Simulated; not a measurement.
# Bi8Ti4, r2SCAN: a self-consistent calculation at fixed positions

Program: an electronic-structure code (development build), plane waves with its own PAW datasets. The cell is strained, with displaced atoms. It was generated, and needn't be a real material.

## Input

Lengths are in Å, energies in eV and positions fractional. Keys for the starting density, mixing and convergence are left out.

```yaml
crystal:
  lattice:
    - [-5.621907, 0.08784, -0.131719]
    - [3.033568, 0.175152, 9.828531]
    - [2.732371, 5.167918, 0.181821]
  atoms:
    - { symbol: Bi, position: [0.111066, 0.119101, 0.280229] }
    - { symbol: Bi, position: [0.263413, 0.387909, 0.227926] }
    - { symbol: Bi, position: [0.947328, 0.903353, 0.734106] }
    - { symbol: Bi, position: [0.776735, 0.567455, 0.766787] }
    - { symbol: Bi, position: [0.473397, 0.264542, 0.984377] }
    - { symbol: Bi, position: [0.808132, 0.253467, 0.606573] }
    - { symbol: Bi, position: [0.520467, 0.763767, 0.070429] }
    - { symbol: Bi, position: [0.202756, 0.765867, 0.343409] }
    - { symbol: Ti, position: [0.490338, 0.001775, 0.248961] }
    - { symbol: Ti, position: [0.773256, 0.507936, 0.275022] }
    - { symbol: Ti, position: [0.471442, 0.007012, 0.752939] }
    - { symbol: Ti, position: [0.23748, 0.498646, 0.742675] }
kpoints:
  mp_grid: { grid: [4, 2, 4], shift: [0.0, 0.5, 0.5] }
magnetization:
  spin_polarized: false
scf:
  occupations: { method: methfessel_paxton, width: 0.0523 }
  lower_state_search: "off"
hamiltonian:
  pseudopotentials: { kind: paw }
  xc: r2scan
basis:
  ecutwfc: 500
```

## Result

- Free energy: -109304.2033 eV per cell, -9108.6836 eV per atom (its zero depends on the PAW datasets)
- Energy extrapolated to zero smearing: -109304.2027 eV per cell
- Valence electrons: 168
- k-points at the start of the run: 16
- Spin: not polarised

Electrons near each atom are the smooth valence density's integral over a sphere (radii in Å: Bi 1.40, Ti 1.40). The spheres may overlap, only waves up to 11 Å⁻¹ are summed, and the values aren't ionic charges.

| Atom | Electrons |
|---|---|
| Bi 1 | 13.08 |
| Bi 2 | 13.17 |
| Bi 3 | 12.92 |
| Bi 4 | 12.97 |
| Bi 5 | 13.05 |
| Bi 6 | 12.98 |
| Bi 7 | 12.97 |
| Bi 8 | 13.02 |
| Ti 9 | 10.96 |
| Ti 10 | 10.91 |
| Ti 11 | 10.83 |
| Ti 12 | 10.85 |

Long-wave Fourier components of the smooth valence density, as the integral over the cell of the density times exp(-iG·r), in electrons:

| h k l | d, Å | Re | Im |
|---|---|---|---|
| 0 1 0 | 9.747 | -0.64 | -5.03 |
| 0 0 1 | 5.206 | 4.30 | -6.08 |
| 1 -1 0 | 4.876 | -5.18 | -8.61 |
| 0 2 0 | 4.874 | 7.74 | 7.02 |
| 1 0 0 | 4.829 | -11.6 | -6.81 |
| 1 -1 -1 | 4.802 | 10.8 | 2.67 |
| 0 1 1 | 4.682 | -5.76 | -0.52 |
| 1 0 -1 | 4.663 | -1.62 | -11.2 |
| 0 1 -1 | 4.507 | -0.40 | 4.04 |
| 1 -2 -1 | 4.023 | -19.3 | 3.42 |
| 1 -2 0 | 4.007 | -7.68 | 6.64 |
| 1 1 0 | 3.930 | -7.92 | -5.21 |
| 1 1 -1 | 3.789 | 1.54 | 0.97 |
| 0 2 1 | 3.642 | -6.53 | 15.7 |

This state isn't known to be the ground state.
